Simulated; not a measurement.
# La6Hf2B8, PBE: a self-consistent calculation at fixed positions

Program: an electronic-structure code (development build), plane waves with its own PAW datasets. The cell is a known structure type with other elements put in, then strained and with its atoms displaced. It was generated, and needn't be a real material.

## Input

Lengths are in Å, energies in eV and positions fractional. Keys for the starting density, mixing and convergence are left out.

```yaml
crystal:
  lattice:
    - [9.055326, -0.046421, -0.005907]
    - [-4.567864, 7.902445, 0.054069]
    - [-0.002729, 0.027267, 4.184251]
  atoms:
    - { symbol: La, position: [0.088771, 0.341645, 0.240434] }
    - { symbol: La, position: [0.748335, 0.073297, 0.740082] }
    - { symbol: La, position: [0.677217, 0.751073, 0.241835] }
    - { symbol: La, position: [0.938542, 0.674657, 0.749026] }
    - { symbol: La, position: [0.25646, 0.921237, 0.234557] }
    - { symbol: La, position: [0.316354, 0.255859, 0.759431] }
    - { symbol: Hf, position: [0.330722, 0.664643, 0.76993] }
    - { symbol: Hf, position: [0.659614, 0.332864, 0.237469] }
    - { symbol: B, position: [0.007537, 0.005784, 0.991296] }
    - { symbol: B, position: [0.995823, 0.994117, 0.498745] }
    - { symbol: B, position: [0.383797, 0.430454, 0.272967] }
    - { symbol: B, position: [0.966004, 0.397669, 0.732287] }
    - { symbol: B, position: [0.558319, 0.952017, 0.235494] }
    - { symbol: B, position: [0.609089, 0.563563, 0.751672] }
    - { symbol: B, position: [0.047616, 0.615753, 0.25697] }
    - { symbol: B, position: [0.438014, 0.042161, 0.749223] }
kpoints:
  mp_grid: { grid: [3, 3, 4], shift: [0.5, 0.0, 0.0] }
magnetization:
  spin_polarized: false
scf:
  occupations: { method: fermi_dirac }
  lower_state_search: "off"
hamiltonian:
  pseudopotentials: { kind: paw }
  xc: pbe
basis:
  ecutwfc: 420
```

## Result

- Free energy: -70180.8555 eV per cell, -4386.3035 eV per atom (its zero depends on the PAW datasets)
- Energy extrapolated to zero smearing: -70180.6622 eV per cell
- Valence electrons: 142
- k-points at the start of the run: 19
- Spin: not polarised

Electrons near each atom are the smooth valence density's integral over a sphere (radii in Å: La 1.40, Hf 1.40, B 1.15). The spheres may overlap, only waves up to 11 Å⁻¹ are summed, and the values aren't ionic charges.

| Atom | Electrons |
|---|---|
| La 1 | 8.55 |
| La 2 | 8.45 |
| La 3 | 8.46 |
| La 4 | 8.50 |
| La 5 | 8.53 |
| La 6 | 8.50 |
| Hf 7 | 23.64 |
| Hf 8 | 23.58 |
| B 9 | 2.50 |
| B 10 | 2.48 |
| B 11 | 2.63 |
| B 12 | 2.55 |
| B 13 | 2.55 |
| B 14 | 2.50 |
| B 15 | 2.62 |
| B 16 | 2.52 |

Long-wave Fourier components of the smooth valence density, as its integral over the cell times exp(-iG·r), in electrons:

| h k l | d, Å | Re | Im |
|---|---|---|---|
| 1 -1 0 | 7.886 | -15.0 | 0.51 |
| 0 1 0 | 7.878 | -16.0 | 0.77 |
| 1 0 0 | 7.816 | -15.1 | -2.79 |
| 1 -2 0 | 4.564 | 24.3 | 1.53 |
| 2 -1 0 | 4.527 | 25.6 | 1.53 |
| 1 1 0 | 4.523 | 23.9 | 3.36 |
| 0 0 1 | 4.184 | 5.05 | 0.01 |
| 2 -2 0 | 3.943 | -21.0 | 0.87 |
| 0 2 0 | 3.939 | -20.1 | 1.24 |
| 2 0 0 | 3.908 | -20.9 | -2.57 |
| 0 1 1 | 3.715 | -26.5 | 1.02 |
| 1 -1 -1 | 3.708 | 24.6 | 0.84 |
| 1 0 1 | 3.697 | 23.0 | 0.06 |
| 1 -1 1 | 3.684 | -27.8 | -0.19 |

This state isn't known to be the ground state.
